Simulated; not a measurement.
# Ho2O2Cl2, PBE +U: a self-consistent calculation at fixed positions

Program: an electronic-structure code (development build), plane waves with its own PAW datasets. The cell is strained, with displaced atoms. It was generated, and needn't be a real material.

## Input

Lengths are in Å, energies in eV and positions fractional. Keys for the starting density, mixing and convergence are left out.

```yaml
crystal:
  lattice:
    - [3.910495, 0.122912, 0.097653]
    - [0.122912, 3.800025, -0.011434]
    - [0.165606, -0.019391, 6.520815]
  atoms:
    - { symbol: Ho, position: [0.02285, 0.518823, 0.194531], spin: 4.0 }
    - { symbol: Ho, position: [0.488856, 0.980111, 0.830813], spin: -4.0 }
    - { symbol: O, position: [0.999797, 0.971538, 0.003776], spin: 0.0 }
    - { symbol: O, position: [0.50006, 0.482918, 0.010727], spin: 0.0 }
    - { symbol: Cl, position: [0.010856, 0.497929, 0.61964], spin: 0.0 }
    - { symbol: Cl, position: [0.523492, 0.011471, 0.368956], spin: 0.0 }
kpoints:
  mp_grid: { grid: [5, 5, 3], shift: [0.5, 0.0, 0.0] }
magnetization:
  spin_polarized: true
scf:
  occupations: { method: fermi_dirac }
hamiltonian:
  pseudopotentials: { kind: paw }
  xc: pbe
  hubbard:
    projectors: all-electron-ortho-atomic
    sites:
      - { species: Ho, l: f, u_eff: 3.31 }
      - { species: O, l: p, u_eff: 0.0 }
    v: [{ species: [Ho, O], l: [f, p], v: 1.09, r_cut: 2.555 }]
basis:
  ecutwfc: 420
```

## Result

- Free energy: -25944.0155 eV per cell, -4324.0026 eV per atom (its zero depends on the PAW datasets)
- Energy extrapolated to zero smearing: -25944.0155 eV per cell
- Valence electrons: 68
- k-points at the start of the run: 38
- Spin: collinear
- Total spin moment of the cell: about 0.0 μB

Electrons near each atom are the smooth valence density's integral over a sphere (radii in Å: Ho 1.40, O 0.95, Cl 1.28). The spheres may overlap, only waves up to 11 Å⁻¹ are summed, and the values aren't ionic charges. The spin moments are the program's own, from other spheres that don't overlap.

| Atom | Electrons | Spin moment, μB |
|---|---|---|
| Ho 1 | 18.95 | 3.86 |
| Ho 2 | 18.92 | -3.87 |
| O 3 | 5.76 | 0.00 |
| O 4 | 5.75 | 0.00 |
| Cl 5 | 6.30 | 0.00 |
| Cl 6 | 6.31 | 0.00 |

Long-wave Fourier components of the smooth valence density, as its integral over the cell times exp(-iG·r), in electrons:

| h k l | d, Å | Re | Im |
|---|---|---|---|
| 0 0 1 | 6.514 | 18.3 | -2.07 |
| 1 0 0 | 3.901 | -0.07 | -2.94 |
| 0 1 0 | 3.794 | -0.10 | 3.72 |
| 1 0 1 | 3.424 | -2.79 | -21.6 |
| 0 1 -1 | 3.291 | 2.39 | -18.2 |
| 1 0 -1 | 3.274 | -1.89 | 18.4 |
| 0 1 1 | 3.267 | 2.03 | 22.2 |
| 0 0 2 | 3.257 | -8.75 | 2.08 |
| 1 1 0 | 2.811 | -22.7 | 2.97 |
| 1 -1 0 | 2.637 | -21.9 | 0.25 |
| 1 1 1 | 2.610 | 7.74 | 0.95 |
| 1 0 2 | 2.565 | -3.34 | -21.1 |
| 1 1 -1 | 2.553 | -3.07 | 0.24 |
| 0 1 -2 | 2.482 | 2.61 | -24.1 |

This state isn't known to be the ground state. An open f shell has many self-consistent states, and a run often ends in a higher one.
